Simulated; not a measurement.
# Nb2Cr3, r2SCAN0: a self-consistent calculation at fixed positions

Program: an electronic-structure code (development build), plane waves with its own PAW datasets. The cell is a crystal's, with a point defect. It was generated, and needn't be a real material.

## Input

Lengths are in Å, energies in eV and positions fractional. Keys for the starting density, mixing and convergence are left out.

```yaml
crystal:
  lattice:
    - [-0.086336, 3.552292, 3.555681]
    - [3.442209, 0.023557, 3.445788]
    - [3.536949, 3.537139, -0.071182]
  atoms:
    - { symbol: Nb, position: [0.065229, 0.030451, 0.952676] }
    - { symbol: Nb, position: [0.252999, 0.189828, 0.249366] }
    - { symbol: Cr, position: [0.580609, 0.549275, 0.714736] }
    - { symbol: Cr, position: [0.598117, 0.630887, 0.131256] }
    - { symbol: Cr, position: [0.687508, 0.069852, 0.572636] }
kpoints:
  mp_grid: { grid: [3, 3, 3], shift: [0, 0, 0] }
magnetization:
  spin_polarized: false
scf:
  occupations: { method: methfessel_paxton, width: 0.0837 }
hamiltonian:
  pseudopotentials: { kind: paw }
  xc: r2scan0
basis:
  ecutwfc: 500
```

## Result

The hybrid ran on the mesh above. Its free energy and density were then corrected to a 4×5×4 mesh, by adding the change that an r2SCAN run showed between the two meshes.

- Free energy: -19258.6477 eV per cell, -3851.7295 eV per atom (its zero depends on the PAW datasets)
- Valence electrons: 68
- k-points at the start of the run: 14
- Spin: not polarised

Electrons near each atom are the smooth valence density's integral over a sphere (radii in Å: Nb 1.40, Cr 1.40). The spheres may overlap, only waves up to 11 Å⁻¹ are summed, and the values aren't ionic charges.

| Atom | Electrons |
|---|---|
| Nb 1 | 11.27 |
| Nb 2 | 11.33 |
| Cr 3 | 13.56 |
| Cr 4 | 13.56 |
| Cr 5 | 13.47 |

Long-wave Fourier components of the smooth valence density, as its integral over the cell times exp(-iG·r), in electrons:

| h k l | d, Å | Re | Im |
|---|---|---|---|
| 1 0 0 | 4.161 | -15.1 | 9.54 |
| 0 0 1 | 4.138 | 3.81 | 1.25 |
| 1 1 1 | 4.028 | -0.96 | -3.44 |
| 0 1 0 | 3.992 | 3.84 | -3.10 |
| 1 0 1 | 3.533 | -5.08 | -10.8 |
| 1 1 0 | 3.533 | 8.07 | -14.8 |
| 0 1 1 | 3.529 | -6.11 | 5.90 |
| 1 0 -1 | 2.563 | 13.1 | -4.69 |
| 2 1 1 | 2.512 | 17.5 | -4.12 |
| 1 1 2 | 2.500 | 1.26 | 9.10 |
| 1 -1 0 | 2.493 | 19.7 | 2.33 |
| 0 1 -1 | 2.484 | -2.32 | 6.31 |
| 1 2 1 | 2.435 | 3.54 | -8.03 |
| 2 1 0 | 2.167 | -4.12 | 11.3 |

This state isn't known to be the ground state.
